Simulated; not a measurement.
# K2Al2In2O8, PBE: a self-consistent calculation at fixed positions

Program: an electronic-structure code (development build), plane waves with its own PAW datasets. The cell is a known structure type with other elements put in, at an estimated volume. It was generated, and needn't be a real material.

## Input

Lengths are in Å, energies in eV and positions fractional. Keys for the starting density, mixing and convergence are left out.

```yaml
crystal:
  lattice:
    - [5.414535, 0.0, 0.0]
    - [-2.707268, 4.689126, 0.0]
    - [0.0, 0.0, 9.130677]
  atoms:
    - { symbol: K, position: [0.0, 0.0, 0.25] }
    - { symbol: K, position: [0.0, 0.0, 0.75] }
    - { symbol: Al, position: [0.33333, 0.66667, 0.061] }
    - { symbol: Al, position: [0.66666, 0.33333, 0.561] }
    - { symbol: In, position: [0.33333, 0.66667, 0.443] }
    - { symbol: In, position: [0.66666, 0.33333, 0.943] }
    - { symbol: O, position: [0.33333, 0.66667, 0.241] }
    - { symbol: O, position: [0.66666, 0.33333, 0.741] }
    - { symbol: O, position: [0.6027, 0.0119, 0.997] }
    - { symbol: O, position: [0.5908, 0.6027, 0.497] }
    - { symbol: O, position: [0.9881, 0.5908, 0.997] }
    - { symbol: O, position: [0.3973, 0.9881, 0.497] }
    - { symbol: O, position: [0.4092, 0.3973, 0.997] }
    - { symbol: O, position: [0.0119, 0.4092, 0.497] }
kpoints:
  mp_grid: { grid: [4, 4, 2], shift: [0.0, 0.0, 0.0] }
magnetization:
  spin_polarized: false
scf:
  occupations: { method: fermi_dirac }
  lower_state_search: "off"
hamiltonian:
  pseudopotentials: { kind: paw }
  xc: pbe
basis:
  ecutwfc: 420
```

## Result

- Free energy: -19876.1664 eV per cell, -1419.7262 eV per atom (its zero depends on the PAW datasets)
- Energy extrapolated to zero smearing: -19875.9761 eV per cell
- Valence electrons: 98
- k-points at the start of the run: 8
- Spin: not polarised

Electrons near each atom are the smooth valence density's integral over a sphere (radii in Å: K 1.40, Al 1.40, In 1.40, O 0.95). The spheres may overlap, only waves up to 11 Å⁻¹ are summed, and the values aren't ionic charges.

| Atom | Electrons |
|---|---|
| K 1 | 7.80 |
| K 2 | 7.80 |
| Al 3 | 4.51 |
| Al 4 | 4.51 |
| In 5 | 14.59 |
| In 6 | 14.59 |
| O 7 | 5.87 |
| O 8 | 5.87 |
| O 9 | 5.93 |
| O 10 | 5.93 |
| O 11 | 5.93 |
| O 12 | 5.93 |
| O 13 | 5.93 |
| O 14 | 5.93 |

Long-wave Fourier components of the smooth valence density, as its integral over the cell times exp(-iG·r), in electrons:

| h k l | d, Å | Re | Im |
|---|---|---|---|
| 1 -1 0 | 4.689 | -10.3 | 0.00 |
| 0 1 0 | 4.689 | -10.3 | 0.00 |
| 1 0 0 | 4.689 | -10.3 | 0.00 |
| 0 0 2 | 4.565 | 25.2 | 11.0 |
| 0 1 1 | 4.171 | 15.7 | -14.2 |
| 0 1 -1 | 4.171 | -15.7 | -14.2 |
| 1 0 1 | 4.171 | -15.7 | 14.2 |
| 1 0 -1 | 4.171 | 15.7 | 14.2 |
| 1 -1 1 | 4.171 | 15.7 | -14.2 |
| 1 -1 -1 | 4.171 | -15.7 | -14.2 |
| 0 1 2 | 3.271 | -18.7 | -4.50 |
| 0 1 -2 | 3.271 | -18.7 | 4.50 |
| 1 -1 2 | 3.271 | -18.7 | -4.50 |
| 1 -1 -2 | 3.271 | -18.7 | 4.50 |

This state isn't known to be the ground state.
